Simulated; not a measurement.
# Sn2Al2Ti2, r2SCAN: a self-consistent calculation at fixed positions

Program: an electronic-structure code (development build), plane waves with its own PAW datasets. The cell is a known structure type with other elements put in, then strained and with its atoms displaced. It was generated, and needn't be a real material.

## Input

Lengths are in Å, energies in eV and positions fractional. Keys for the starting density, mixing and convergence are left out.

```yaml
crystal:
  lattice:
    - [3.909923, 0.18022, -0.123526]
    - [0.18022, 3.819314, 0.084269]
    - [-0.2325, 0.158611, 7.895384]
  atoms:
    - { symbol: Sn, position: [0.239117, 0.270553, 0.249493] }
    - { symbol: Sn, position: [0.753271, 0.73155, 0.738716] }
    - { symbol: Al, position: [0.2654, 0.250254, 0.667195] }
    - { symbol: Al, position: [0.731403, 0.738752, 0.349119] }
    - { symbol: Ti, position: [0.744631, 0.260348, 0.993784] }
    - { symbol: Ti, position: [0.269518, 0.77821, 0.000785] }
kpoints:
  mp_grid: { grid: [5, 5, 3], shift: [0.5, 0.0, 0.0] }
magnetization:
  spin_polarized: false
scf:
  occupations: { method: fermi_dirac }
  lower_state_search: "off"
hamiltonian:
  pseudopotentials: { kind: paw }
  xc: r2scan
basis:
  ecutwfc: 500
```

## Result

- Free energy: -18165.7266 eV per cell, -3027.6211 eV per atom (its zero depends on the PAW datasets)
- Energy extrapolated to zero smearing: -18165.6662 eV per cell
- Valence electrons: 58
- k-points at the start of the run: 38
- Spin: not polarised

Electrons near each atom are the smooth valence density's integral over a sphere (radii in Å: Sn 1.40, Al 1.40, Ti 1.40). The spheres may overlap, only waves up to 11 Å⁻¹ are summed, and the values aren't ionic charges.

| Atom | Electrons |
|---|---|
| Sn 1 | 12.57 |
| Sn 2 | 12.59 |
| Al 3 | 1.96 |
| Al 4 | 1.88 |
| Ti 5 | 11.08 |
| Ti 6 | 11.06 |

Long-wave Fourier components of the smooth valence density, as its integral over the cell times exp(-iG·r), in electrons:

| h k l | d, Å | Re | Im |
|---|---|---|---|
| 0 0 1 | 7.878 | 18.7 | 0.48 |
| 0 0 2 | 3.939 | -3.21 | -0.78 |
| 1 0 0 | 3.891 | -0.74 | 0.07 |
| 0 1 0 | 3.804 | -1.51 | -0.12 |
| 1 0 -1 | 3.581 | 16.4 | -0.26 |
| 0 1 1 | 3.490 | -15.5 | -0.71 |
| 1 0 1 | 3.403 | -18.3 | -1.12 |
| 0 1 -1 | 3.365 | 17.2 | -0.96 |
| 1 0 -2 | 2.861 | -1.64 | 0.23 |
| 1 1 0 | 2.859 | -2.70 | -2.61 |
| 0 1 2 | 2.802 | 3.83 | 0.10 |
| 1 1 -1 | 2.698 | 12.6 | -2.37 |
| 1 0 2 | 2.684 | -1.55 | 0.07 |
| 1 1 1 | 2.677 | 14.7 | -1.87 |

This state isn't known to be the ground state.
